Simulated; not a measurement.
# C4Tb2, a composed functional: a self-consistent calculation at fixed positions

Program: an electronic-structure code (development build), plane waves with its own PAW datasets. The cell is strained, with displaced atoms. It was generated, and needn't be a real material.

## Input

Lengths are in Å, energies in eV and positions fractional. Keys for the starting density, mixing and convergence are left out.

```yaml
crystal:
  lattice:
    - [-1.963067, 1.829794, 3.22391]
    - [3.777049, -0.021994, -0.07532]
    - [1.919079, 5.475158, -3.24155]
  atoms:
    - { symbol: C, position: [0.106489, 0.405558, 0.295875] }
    - { symbol: C, position: [0.616098, 0.395851, 0.799136] }
    - { symbol: C, position: [0.396456, 0.611574, 0.181278] }
    - { symbol: C, position: [0.882674, 0.550463, 0.709299] }
    - { symbol: Tb, position: [0.038999, 0.053161, 0.996173] }
    - { symbol: Tb, position: [0.535437, 0.042713, 0.492404] }
kpoints:
  mp_grid: { grid: [5, 6, 3], shift: [0.5, 0.0, 0.5] }
magnetization:
  spin_polarized: false
scf:
  occupations: { method: fermi_dirac, width: 0.0149 }
  lower_state_search: "off"
hamiltonian:
  pseudopotentials: { kind: paw }
  xc:
    exchange: { pbe: { weight: 1.0, kappa: 0.714, mu: 0.2387 } }
    correlation: lda
basis:
  ecutwfc: 420
```

## Result

- Free energy: -21094.6243 eV per cell, -3515.7707 eV per atom (its zero depends on the PAW datasets)
- Energy extrapolated to zero smearing: -21094.6171 eV per cell
- Valence electrons: 54
- k-points at the start of the run: 46
- Spin: not polarised

Electrons near each atom are the smooth valence density's integral over a sphere (radii in Å: C 1.06, Tb 1.40). The spheres may overlap, only waves up to 11 Å⁻¹ are summed, and the values aren't ionic charges.

| Atom | Electrons |
|---|---|
| C 1 | 4.27 |
| C 2 | 4.65 |
| C 3 | 4.27 |
| C 4 | 4.67 |
| Tb 5 | 16.91 |
| Tb 6 | 16.87 |

Long-wave Fourier components of the smooth valence density, as its integral over the cell times exp(-iG·r), in electrons:

| h k l | d, Å | Re | Im |
|---|---|---|---|
| 0 0 1 | 6.353 | 0.70 | -0.21 |
| 1 0 0 | 3.666 | -0.10 | 0.06 |
| 1 -1 -1 | 3.307 | 16.5 | 1.51 |
| 1 -1 0 | 3.285 | -1.12 | 0.70 |
| 0 1 1 | 3.199 | 0.37 | -1.18 |
| 0 1 0 | 3.193 | 14.7 | -7.84 |
| 1 0 -1 | 3.189 | 26.9 | -6.54 |
| 0 0 2 | 3.176 | 16.2 | 1.42 |
| 1 0 1 | 3.162 | 15.1 | -4.96 |
| 1 -1 -2 | 2.674 | 0.07 | 1.25 |
| 1 -1 1 | 2.641 | 29.5 | 1.82 |
| 0 1 2 | 2.609 | 28.7 | -3.83 |
| 0 1 -1 | 2.599 | -0.99 | 0.43 |
| 1 0 -2 | 2.412 | 0.03 | -0.65 |

This state isn't known to be the ground state.
